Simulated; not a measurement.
# Ag2Ga2Se4CaF6Pd, r2SCAN: a self-consistent calculation at fixed positions

Program: an electronic-structure code (development build), plane waves with its own PAW datasets. The cell is a stack of two films. It was generated, and needn't be a real material.

## Input

Lengths are in Å, energies in eV and positions fractional. Keys for the starting density, mixing and convergence are left out.

```yaml
crystal:
  lattice:
    - [5.412621, 0.011729, 0.067282]
    - [0.012279, 5.632134, -0.073957]
    - [0.121278, -0.127351, 9.81078]
  atoms:
    - { symbol: Ag, position: [0.004752, 0.434876, 0.208514] }
    - { symbol: Ag, position: [0.99576, 0.886494, 0.514334] }
    - { symbol: Ga, position: [0.499439, 0.853479, 0.2552] }
    - { symbol: Ga, position: [0.468262, 0.403296, 0.528198] }
    - { symbol: Se, position: [0.234663, 0.680846, 0.07651] }
    - { symbol: Se, position: [0.692986, 0.63092, 0.366662] }
    - { symbol: Se, position: [0.723283, 0.138491, 0.089607] }
    - { symbol: Se, position: [0.247802, 0.080508, 0.384205] }
    - { symbol: Ca, position: [0.832601, 0.312095, 0.877217] }
    - { symbol: F, position: [0.199059, 0.508632, 0.820976] }
    - { symbol: F, position: [0.70311, 0.357581, 0.690618] }
    - { symbol: F, position: [0.622639, 0.621947, 0.899446] }
    - { symbol: F, position: [0.479701, 0.071061, 0.901976] }
    - { symbol: F, position: [0.469026, 0.809514, 0.740308] }
    - { symbol: F, position: [0.03006, 0.998229, 0.831693] }
    - { symbol: Pd, position: [0.296364, 0.80399, 0.862799] }
kpoints:
  mp_grid: { grid: [4, 3, 2], shift: [0.5, 0.5, 0.0] }
magnetization:
  spin_polarized: false
scf:
  occupations: { method: fermi_dirac }
  lower_state_search: "off"
hamiltonian:
  pseudopotentials: { kind: paw }
  xc: r2scan
basis:
  ecutwfc: 500
```

## Result

- Free energy: -58358.8057 eV per cell, -3647.4254 eV per atom (its zero depends on the PAW datasets)
- Energy extrapolated to zero smearing: -58358.7020 eV per cell
- Valence electrons: 198
- k-points at the start of the run: 12
- Spin: not polarised

Electrons near each atom are the smooth valence density's integral over a sphere (radii in Å: Ag 1.40, Ga 1.40, Se 1.40, Ca 1.40, F 0.96, Pd 1.40). The spheres may overlap, only waves up to 11 Å⁻¹ are summed, and the values aren't ionic charges.

| Atom | Electrons |
|---|---|
| Ag 1 | 18.27 |
| Ag 2 | 18.21 |
| Ga 3 | 12.75 |
| Ga 4 | 11.81 |
| Se 5 | 15.40 |
| Se 6 | 15.57 |
| Se 7 | 15.13 |
| Se 8 | 15.48 |
| Ca 9 | 9.02 |
| F 10 | 6.84 |
| F 11 | 6.74 |
| F 12 | 6.75 |
| F 13 | 6.80 |
| F 14 | 7.27 |
| F 15 | 6.81 |
| Pd 16 | 20.17 |

Long-wave Fourier components of the smooth valence density, as its integral over the cell times exp(-iG·r), in electrons:

| h k l | d, Å | Re | Im |
|---|---|---|---|
| 0 0 1 | 9.806 | 11.3 | -10.2 |
| 0 1 0 | 5.631 | 2.32 | 22.4 |
| 1 0 0 | 5.411 | -6.51 | -9.66 |
| 0 1 -1 | 4.939 | -1.39 | -3.49 |
| 0 0 2 | 4.903 | -1.42 | 29.4 |
| 0 1 1 | 4.829 | -6.12 | 5.71 |
| 1 0 1 | 4.788 | 4.54 | -12.7 |
| 1 0 -1 | 4.689 | -9.53 | 4.49 |
| 1 1 0 | 3.911 | 23.9 | -23.6 |
| 1 -1 0 | 3.892 | -25.5 | -2.76 |
| 0 1 -2 | 3.747 | 28.8 | -15.0 |
| 1 0 2 | 3.679 | 16.2 | -13.3 |
| 1 -1 1 | 3.663 | -55.7 | 37.4 |
| 0 1 2 | 3.651 | -4.44 | 10.6 |

This state isn't known to be the ground state.
